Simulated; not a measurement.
# SnMn3N, PBEsol with spin-orbit coupling: a self-consistent calculation at fixed positions

Program: an electronic-structure code (development build), plane waves with its own PAW datasets. The cell is strained, with displaced atoms. It was generated, and needn't be a real material.

## Input

Lengths are in Å, energies in eV and positions fractional. Keys for the starting density, mixing and convergence are left out.

```yaml
crystal:
  lattice:
    - [4.119218, -0.011441, -0.112676]
    - [-0.011441, 4.100445, -0.016489]
    - [-0.112676, -0.016489, 3.992194]
  atoms:
    - { symbol: Sn, position: [0.997451, 0.991334, 0.002015] }
    - { symbol: Mn, position: [0.995028, 0.511962, 0.50347], spin: 4.5, spin_axis: [-0.02821, -0.00413, 0.99959] }
    - { symbol: Mn, position: [0.497049, 0.993515, 0.505123], spin: 4.5, spin_axis: [-0.02821, -0.00413, 0.99959] }
    - { symbol: Mn, position: [0.503806, 0.49909, 0.005436], spin: 4.5, spin_axis: [-0.02821, -0.00413, 0.99959] }
    - { symbol: "N", position: [0.505219, 0.491712, 0.508338] }
kpoints:
  mp_grid: { grid: [5, 5, 5], shift: [0.0, 0.5, 0.0] }
magnetization:
  noncollinear: true
  spin_orbit: true
scf:
  occupations: { method: gaussian, width: 0.069 }
hamiltonian:
  pseudopotentials: { kind: paw_fr }
  xc: pbesol
basis:
  ecutwfc: 420
```

## Result

- Free energy: -17937.8392 eV per cell, -3587.5678 eV per atom (its zero depends on the PAW datasets)
- Energy extrapolated to zero smearing: -17937.8339 eV per cell
- Valence electrons: 64
- k-points at the start of the run: 125
- Spin: spinor wavefunctions
- Total spin moment of the cell: about (0.0, 0.0, 0.6) μB

Electrons near each atom are the smooth valence density's integral over a sphere (radii in Å: Sn 1.40, Mn 1.40, N 1.02). The spheres may overlap, only waves up to 11 Å⁻¹ are summed, and the values aren't ionic charges. The spin moments are the program's own, under a smooth weight round each atom that overlaps its neighbours', so an atom can show some of a neighbour's spin and they needn't add up to the total.

| Atom | Electrons | Spin moment (x, y, z), μB |
|---|---|---|
| Sn 1 | 12.43 | 0.00, 0.00, 0.00 |
| Mn 2 | 14.62 | 2.65, -0.23, -0.08 |
| Mn 3 | 14.64 | -1.90, 0.22, -1.83 |
| Mn 4 | 14.74 | -0.75, -0.01, 2.49 |
| N 5 | 4.99 | -0.02, 0.00, 0.07 |

Long-wave Fourier components of the smooth valence density, as its integral over the cell times exp(-iG·r), in electrons:

| h k l | d, Å | Re | Im |
|---|---|---|---|
| 1 0 0 | 4.114 | -5.94 | 0.75 |
| 0 1 0 | 4.100 | -5.92 | 1.69 |
| 0 0 1 | 3.987 | -5.90 | 0.32 |
| 1 0 -1 | 2.946 | 1.02 | 0.17 |
| 1 -1 0 | 2.913 | 1.02 | -1.76 |
| 1 1 0 | 2.896 | 0.97 | 0.28 |
| 0 1 -1 | 2.871 | 0.92 | -0.82 |
| 0 1 1 | 2.847 | 0.86 | -0.45 |
| 1 0 1 | 2.787 | 0.84 | 0.10 |
| 1 1 -1 | 2.395 | 30.3 | 1.09 |
| 1 -1 -1 | 2.390 | 30.2 | 1.19 |
| 1 -1 1 | 2.316 | 29.4 | -0.24 |
| 1 1 1 | 2.295 | 29.1 | -0.33 |
| 2 0 0 | 2.057 | 30.7 | 0.44 |

This state isn't known to be the ground state.
